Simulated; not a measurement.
# PrSi2Os2, PBE: a self-consistent calculation at fixed positions

Program: an electronic-structure code (development build), plane waves with its own PAW datasets. The cell matches entry 1533059 of the Crystallography Open Database, at 0.987 times its volume per atom.

## Input

Lengths are in Å, energies in eV and positions fractional. Keys for the starting density, mixing and convergence are left out.

```yaml
crystal:
  lattice:
    - [-2.07506351, 2.07506351, 4.92950808]
    - [2.07506351, -2.07506351, 4.92950808]
    - [2.07506351, 2.07506351, -4.92950808]
  atoms:
    - { symbol: Pr, position: [0.0, 0.0, 0.0], spin: 2.0 }
    - { symbol: Si, position: [0.3697, 0.3697, 0.0] }
    - { symbol: Si, position: [0.6303, 0.6303, 0.0] }
    - { symbol: Os, position: [0.75, 0.25, 0.5], spin: 2.0 }
    - { symbol: Os, position: [0.25, 0.75, 0.5], spin: 2.0 }
kpoints:
  mp_grid: { grid: [5, 5, 6], shift: [0.5, 0.5, 0.5] }
magnetization:
  spin_polarized: true
scf:
  occupations: { method: fermi_dirac, width: 0.013 }
hamiltonian:
  pseudopotentials: { kind: paw }
  xc: pbe
basis:
  ecutwfc: 420
```

## Result

- Free energy: -30978.6972 eV per cell, -6195.7394 eV per atom (its zero depends on the PAW datasets)
- Energy extrapolated to zero smearing: -30978.6955 eV per cell
- Valence electrons: 53
- k-points at the start of the run: 75 (the crystal's symmetry wasn't imposed)
- Spin: collinear
- Total spin moment of the cell: about 2.0 μB

Electrons near each atom are the smooth valence density's integral over a sphere (radii in Å: Pr 1.40, Si 1.40, Os 1.40). The spheres may overlap, only waves up to 11 Å⁻¹ are summed, and the values aren't ionic charges. The spin moments are the program's own, from other spheres that don't overlap.

| Atom | Electrons | Spin moment, μB |
|---|---|---|
| Pr 1 | 10.46 | 1.99 |
| Si 2 | 4.12 | 0.00 |
| Si 3 | 4.12 | 0.00 |
| Os 4 | 15.16 | -0.06 |
| Os 5 | 15.16 | -0.06 |

Long-wave Fourier components of the smooth valence density, as its integral over the cell times exp(-iG·r), in electrons:

| h k l | d, Å | Re | Im |
|---|---|---|---|
| 1 1 -1 | 4.929 | -16.9 | 0.00 |
| 0 1 0 | 3.825 | 4.99 | 0.00 |
| 0 1 -1 | 3.825 | 4.99 | 0.00 |
| 1 0 0 | 3.825 | 4.99 | 0.00 |
| 1 0 -1 | 3.825 | 4.99 | 0.00 |
| 0 0 1 | 2.935 | -10.4 | 0.00 |
| 1 -1 0 | 2.935 | -10.4 | 0.00 |
| 1 2 -2 | 2.576 | 5.38 | 0.00 |
| 1 2 -1 | 2.576 | 5.39 | 0.00 |
| 2 1 -2 | 2.576 | 5.38 | 0.00 |
| 2 1 -1 | 2.576 | 5.39 | 0.00 |
| 0 2 -1 | 2.522 | 18.8 | 0.00 |
| 1 1 0 | 2.522 | 18.8 | 0.00 |
| 1 1 -2 | 2.522 | 18.8 | 0.00 |

This state isn't known to be the ground state. An open f shell has many self-consistent states, and a run often ends in a higher one.
